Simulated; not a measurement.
# Ge2Ni2Ti2, r2SCAN: a self-consistent calculation at fixed positions

Program: an electronic-structure code (development build), plane waves with its own PAW datasets. The cell is a known structure type with other elements put in, at an estimated volume. It was generated, and needn't be a real material.

## Input

Lengths are in Å, energies in eV and positions fractional. Keys for the starting density, mixing and convergence are left out.

```yaml
crystal:
  lattice:
    - [4.1915617, 0.0, 0.0]
    - [-2.09578085, 3.63000306, 0.0]
    - [0.0, 0.0, 5.27018148]
  atoms:
    - { symbol: Ge, position: [0.3333, 0.6667, 0.75] }
    - { symbol: Ge, position: [0.6666, 0.3333, 0.25] }
    - { symbol: Ni, position: [0.3333, 0.6667, 0.25] }
    - { symbol: Ni, position: [0.6666, 0.3333, 0.75] }
    - { symbol: Ti, position: [0.0, 0.0, 0.0] }
    - { symbol: Ti, position: [0.0, 0.0, 0.5] }
kpoints:
  mp_grid: { grid: [5, 5, 4], shift: [0.0, 0.0, 0.0] }
magnetization:
  spin_polarized: false
scf:
  occupations: { method: fermi_dirac }
  lower_state_search: "off"
hamiltonian:
  pseudopotentials: { kind: paw }
  xc: r2scan
basis:
  ecutwfc: 500
```

## Result

- Free energy: -25308.6875 eV per cell, -4218.1146 eV per atom (its zero depends on the PAW datasets)
- Energy extrapolated to zero smearing: -25308.6313 eV per cell
- Valence electrons: 88
- k-points at the start of the run: 27
- Spin: not polarised

Electrons near each atom are the smooth valence density's integral over a sphere (radii in Å: Ge 1.40, Ni 1.38, Ti 1.40). The spheres may overlap, only waves up to 11 Å⁻¹ are summed, and the values aren't ionic charges.

| Atom | Electrons |
|---|---|
| Ge 1 | 13.39 |
| Ge 2 | 13.39 |
| Ni 3 | 18.02 |
| Ni 4 | 18.02 |
| Ti 5 | 11.09 |
| Ti 6 | 11.09 |

Long-wave Fourier components of the smooth valence density, as the integral over the cell of the density times exp(-iG·r), in electrons:

| h k l | d, Å | Re | Im |
|---|---|---|---|
| 0 1 0 | 3.630 | -8.71 | 0.00 |
| 1 0 0 | 3.630 | -8.72 | -0.01 |
| 1 -1 0 | 3.630 | -8.72 | -0.01 |
| 0 1 1 | 2.990 | 6.87 | 0.00 |
| 0 1 -1 | 2.990 | -6.87 | 0.00 |
| 1 0 1 | 2.990 | -6.87 | 0.00 |
| 1 0 -1 | 2.990 | 6.87 | 0.00 |
| 1 -1 1 | 2.990 | 6.87 | 0.00 |
| 1 -1 -1 | 2.990 | -6.87 | 0.00 |
| 0 0 2 | 2.635 | -30.6 | 0.00 |
| 0 1 2 | 2.132 | 28.9 | 0.00 |
| 0 1 -2 | 2.132 | 28.9 | 0.00 |
| 1 0 2 | 2.132 | 28.9 | 0.01 |
| 1 0 -2 | 2.132 | 28.9 | 0.01 |

This state isn't known to be the ground state. Spin polarisation was switched off, and a magnetic state may lie much lower.
